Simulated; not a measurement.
# Si4Li2Tb2, PBE: a self-consistent calculation at fixed positions

Program: an electronic-structure code (development build), plane waves with its own PAW datasets. The cell is a known structure type with other elements put in, then strained and with its atoms displaced. It was generated, and needn't be a real material.

## Input

Lengths are in Å, energies in eV and positions fractional. Keys for the starting density, mixing and convergence are left out.

```yaml
crystal:
  lattice:
    - [3.919227, -0.069112, -0.086505]
    - [2.099295, -7.846757, 0.09227]
    - [0.085174, 0.066022, -3.925061]
  atoms:
    - { symbol: Si, position: [0.745648, 0.4974, 0.743867] }
    - { symbol: Si, position: [0.250968, 0.501292, 0.25011] }
    - { symbol: Li, position: [0.318922, 0.351393, 0.759694] }
    - { symbol: Li, position: [0.67463, 0.649888, 0.254172] }
    - { symbol: Tb, position: [0.109312, 0.784353, 0.756587] }
    - { symbol: Tb, position: [0.884096, 0.215864, 0.249772] }
    - { symbol: Si, position: [0.451053, 0.099039, 0.75144] }
    - { symbol: Si, position: [0.553169, 0.893205, 0.2409] }
kpoints:
  mp_grid: { grid: [5, 3, 5], shift: [0.0, 0.5, 0.5] }
magnetization:
  spin_polarized: false
scf:
  occupations: { method: fermi_dirac }
  lower_state_search: "off"
hamiltonian:
  pseudopotentials: { kind: paw }
  xc: pbe
basis:
  ecutwfc: 420
```

## Result

- Free energy: -22831.4565 eV per cell, -2853.9321 eV per atom (its zero depends on the PAW datasets)
- Energy extrapolated to zero smearing: -22830.6908 eV per cell
- Valence electrons: 60
- k-points at the start of the run: 38
- Spin: not polarised

Electrons near each atom are the smooth valence density's integral over a sphere (radii in Å: Si 1.40, Li 1.40, Tb 1.40). The spheres may overlap, only waves up to 11 Å⁻¹ are summed, and the values aren't ionic charges.

| Atom | Electrons |
|---|---|
| Si 1 | 3.49 |
| Si 2 | 3.49 |
| Li 3 | 4.14 |
| Li 4 | 4.18 |
| Tb 5 | 17.04 |
| Tb 6 | 17.02 |
| Si 7 | 3.49 |
| Si 8 | 3.52 |

Long-wave Fourier components of the smooth valence density, as its integral over the cell times exp(-iG·r), in electrons:

| h k l | d, Å | Re | Im |
|---|---|---|---|
| 0 1 0 | 7.805 | 2.83 | 0.11 |
| 0 0 1 | 3.920 | 0.74 | -0.01 |
| 0 2 0 | 3.902 | -21.8 | 0.14 |
| 1 1 0 | 3.830 | 16.4 | 0.37 |
| 1 0 0 | 3.764 | 15.2 | 0.44 |
| 0 1 -1 | 3.554 | 20.3 | 0.36 |
| 0 1 1 | 3.455 | -19.5 | 0.46 |
| 1 2 0 | 3.185 | -7.75 | -0.20 |
| 1 -1 0 | 3.075 | -8.59 | -0.09 |
| 0 2 -1 | 2.816 | 10.5 | 0.25 |
| 1 1 1 | 2.789 | -15.0 | 0.14 |
| 1 0 1 | 2.788 | 16.6 | -0.12 |
| 0 2 1 | 2.718 | -11.3 | 0.50 |
| 1 1 -1 | 2.693 | 15.1 | 0.72 |

This state isn't known to be the ground state.
